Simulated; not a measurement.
# TmSnNi, a composed functional: a self-consistent calculation at fixed positions

Program: an electronic-structure code (development build), plane waves with its own PAW datasets. The cell is a known structure type with other elements put in, at an estimated volume. It was generated, and needn't be a real material.

## Input

Lengths are in Å, energies in eV and positions fractional. Keys for the starting density, mixing and convergence are left out.

```yaml
crystal:
  lattice:
    - [0.0, 3.10509904, 3.10509904]
    - [3.10509904, 0.0, 3.10509904]
    - [3.10509904, 3.10509904, 0.0]
  atoms:
    - { symbol: Tm, position: [0.25, 0.25, 0.25], spin: 2.0 }
    - { symbol: Sn, position: [0.0, 0.0, 0.0], spin: 0.0 }
    - { symbol: Ni, position: [0.5, 0.5, 0.5], spin: 2.0 }
kpoints:
  mp_grid: { grid: [5, 5, 5], shift: [0, 0, 0] }
magnetization:
  spin_polarized: true
scf:
  occupations: { method: fermi_dirac }
hamiltonian:
  pseudopotentials: { kind: paw }
  xc:
    exchange: hjs_pbesol
    correlation: pbesol
    exx: { coeff: 0.319, omega: 0.216 }
basis:
  ecutwfc: 420
```

## Result

- Free energy: -24628.0293 eV per cell, -8209.3431 eV per atom (its zero depends on the PAW datasets)
- Energy extrapolated to zero smearing: -24628.0113 eV per cell
- Valence electrons: 55
- k-points at the start of the run: 10
- Spin: collinear
- Total spin moment of the cell: about 3.1 μB

Electrons near each atom are the smooth valence density's integral over a sphere (radii in Å: Tm 1.40, Sn 1.40, Ni 1.38). The spheres may overlap, only waves up to 11 Å⁻¹ are summed, and the values aren't ionic charges. The spin moments are the program's own, from other spheres that don't overlap.

| Atom | Electrons | Spin moment, μB |
|---|---|---|
| Tm 1 | 21.12 | 2.03 |
| Sn 2 | 12.62 | 0.03 |
| Ni 3 | 17.46 | 0.99 |

Long-wave Fourier components of the smooth valence density, as the integral over the cell of the density times exp(-iG·r), in electrons:

| h k l | d, Å | Re | Im |
|---|---|---|---|
| 0 0 1 | 3.586 | -5.26 | -17.1 |
| 0 1 0 | 3.586 | -5.26 | -17.1 |
| 1 0 0 | 3.586 | -5.26 | -17.1 |
| 1 1 1 | 3.586 | -5.26 | 17.1 |
| 0 1 1 | 3.105 | 6.37 | 0.00 |
| 1 0 1 | 3.105 | 6.31 | 0.00 |
| 1 1 0 | 3.105 | 6.30 | 0.00 |
| 0 1 -1 | 2.196 | 29.6 | 0.00 |
| 1 0 -1 | 2.196 | 29.6 | 0.00 |
| 1 1 2 | 2.196 | 29.6 | 0.00 |
| 1 2 1 | 2.196 | 29.6 | 0.00 |
| 1 -1 0 | 2.196 | 29.6 | 0.00 |
| 2 1 1 | 2.196 | 29.6 | 0.00 |
| 1 1 -1 | 1.872 | -5.16 | -10.6 |

This state isn't known to be the ground state. A hybrid can settle in a wrong state on a partly filled d or f shell, so these values are doubtful.
